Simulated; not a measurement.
# O6TaYSr2, r2SCAN: a self-consistent calculation at fixed positions

Program: an electronic-structure code (development build), plane waves with its own PAW datasets. The cell is a known structure type with other elements put in, at an estimated volume. It was generated, and needn't be a real material.

## Input

Lengths are in Å, energies in eV and positions fractional. Keys for the starting density, mixing and convergence are left out.

```yaml
crystal:
  lattice:
    - [0.0, 5.677805, 0.0]
    - [5.677805, 0.0, 0.0]
    - [2.838903, 2.838903, -4.026687]
  atoms:
    - { symbol: O, position: [0.278, 0.242, 0.0] }
    - { symbol: O, position: [0.242, 0.722, 0.0] }
    - { symbol: O, position: [0.722, 0.758, 0.0] }
    - { symbol: O, position: [0.758, 0.278, 0.0] }
    - { symbol: Ta, position: [0.5, 0.5, 0.0] }
    - { symbol: O, position: [0.269, 0.269, 0.462] }
    - { symbol: O, position: [0.731, 0.731, 0.538] }
    - { symbol: "Y", position: [0.0, 0.0, 0.0] }
    - { symbol: Sr, position: [0.75, 0.25, 0.5] }
    - { symbol: Sr, position: [0.25, 0.75, 0.5] }
kpoints:
  mp_grid: { grid: [4, 4, 5], shift: [0.0, 0.0, 0.0] }
magnetization:
  spin_polarized: false
scf:
  occupations: { method: fermi_dirac }
  lower_state_search: "off"
hamiltonian:
  pseudopotentials: { kind: paw }
  xc: r2scan
basis:
  ecutwfc: 500
```

## Result

- Free energy: -24343.2258 eV per cell, -2434.3226 eV per atom (its zero depends on the PAW datasets)
- Energy extrapolated to zero smearing: -24343.2258 eV per cell
- Valence electrons: 80
- k-points at the start of the run: 42
- Spin: not polarised

Electrons near each atom are the smooth valence density's integral over a sphere (radii in Å: O 0.95, Ta 1.40, Y 1.40, Sr 1.40). The spheres may overlap, only waves up to 11 Å⁻¹ are summed, and the values aren't ionic charges.

| Atom | Electrons |
|---|---|
| O 1 | 5.86 |
| O 2 | 5.86 |
| O 3 | 5.86 |
| O 4 | 5.86 |
| Ta 5 | 12.72 |
| O 6 | 5.88 |
| O 7 | 5.88 |
| Y 8 | 9.62 |
| Sr 9 | 8.01 |
| Sr 10 | 8.01 |

Long-wave Fourier components of the smooth valence density, as the integral over the cell of the density times exp(-iG·r), in electrons:

| h k l | d, Å | Re | Im |
|---|---|---|---|
| 0 1 1 | 4.641 | -4.20 | 0.00 |
| 1 0 0 | 4.641 | -4.20 | 0.00 |
| 0 1 0 | 4.641 | -4.20 | 0.00 |
| 1 0 1 | 4.641 | -4.20 | 0.00 |
| 0 0 1 | 4.027 | 14.0 | 0.00 |
| 1 1 1 | 4.015 | 13.5 | 0.00 |
| 1 -1 0 | 4.015 | 13.5 | 0.00 |
| 1 -1 -1 | 2.843 | 11.0 | 0.00 |
| 1 1 0 | 2.843 | 11.0 | 0.00 |
| 1 1 2 | 2.843 | 11.0 | 0.00 |
| 1 -1 1 | 2.843 | 11.0 | 0.00 |
| 0 2 1 | 2.839 | 11.4 | 0.00 |
| 2 0 1 | 2.839 | 11.4 | 0.00 |
| 1 0 -1 | 2.427 | 0.94 | 0.00 |

This state isn't known to be the ground state.
